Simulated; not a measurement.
# ReAg2Cl6, HSE06: a self-consistent calculation at fixed positions

Program: an electronic-structure code (development build), plane waves with its own PAW datasets. The cell is strained, with displaced atoms. It was generated, and needn't be a real material.

## Input

Lengths are in Å, energies in eV and positions fractional. Keys for the starting density, mixing and convergence are left out.

```yaml
crystal:
  lattice:
    - [6.492334, 0.05325, 0.01601]
    - [-3.200051, 5.634944, -0.050359]
    - [-3.217211, 1.819071, 5.572339]
  atoms:
    - { symbol: Re, position: [0.49968, 0.494115, 0.50892] }
    - { symbol: Ag, position: [0.805081, 0.258842, 0.299214] }
    - { symbol: Ag, position: [0.229191, 0.772029, 0.690088] }
    - { symbol: Cl, position: [0.362317, 0.275552, 0.241541] }
    - { symbol: Cl, position: [0.72434, 0.827841, 0.225817] }
    - { symbol: Cl, position: [0.150499, 0.615852, 0.280741] }
    - { symbol: Cl, position: [0.640897, 0.71352, 0.751487] }
    - { symbol: Cl, position: [0.273959, 0.157818, 0.751391] }
    - { symbol: Cl, position: [0.807698, 0.349983, 0.755216] }
kpoints:
  mp_grid: { grid: [2, 2, 2], shift: [0, 0, 0] }
magnetization:
  spin_polarized: false
scf:
  occupations: { method: fermi_dirac, width: 0.0796 }
hamiltonian:
  pseudopotentials: { kind: paw }
  xc: hse06
basis:
  ecutwfc: 420
```

## Result

The hybrid ran on the mesh above. Its free energy and density were then corrected to a 4×4×3 mesh, by adding the change that a PBE run showed between the two meshes.

- Free energy: -32540.9895 eV per cell, -3615.6655 eV per atom (its zero depends on the PAW datasets)
- Valence electrons: 95
- k-points at the start of the run: 8
- Spin: not polarised

Electrons near each atom are the smooth valence density's integral over a sphere (radii in Å: Re 1.40, Ag 1.40, Cl 1.28). The spheres may overlap, only waves up to 11 Å⁻¹ are summed, and the values aren't ionic charges.

| Atom | Electrons |
|---|---|
| Re 1 | 13.85 |
| Ag 2 | 17.93 |
| Ag 3 | 17.82 |
| Cl 4 | 6.26 |
| Cl 5 | 6.22 |
| Cl 6 | 6.38 |
| Cl 7 | 6.34 |
| Cl 8 | 6.31 |
| Cl 9 | 6.37 |

Long-wave Fourier components of the smooth valence density, as its integral over the cell times exp(-iG·r), in electrons:

| h k l | d, Å | Re | Im |
|---|---|---|---|
| 0 0 1 | 5.594 | -23.0 | 0.41 |
| 0 1 0 | 5.388 | -14.6 | -1.21 |
| 1 0 0 | 5.368 | -7.96 | -0.10 |
| 1 -1 -1 | 5.287 | -12.4 | -0.20 |
| 1 0 -1 | 4.706 | -14.0 | 7.69 |
| 1 -1 0 | 4.679 | -11.9 | -1.06 |
| 0 1 1 | 4.660 | -11.4 | 2.17 |
| 0 1 -1 | 3.395 | 30.1 | -3.37 |
| 1 0 1 | 3.368 | 25.9 | -1.83 |
| 1 -1 -2 | 3.337 | 28.0 | 2.61 |
| 1 1 0 | 3.286 | 24.9 | -4.94 |
| 2 -1 -1 | 3.246 | 24.7 | -5.40 |
| 1 -2 -1 | 3.240 | 26.4 | 1.41 |
| 1 -1 1 | 2.893 | 10.3 | 1.07 |

This state isn't known to be the ground state.
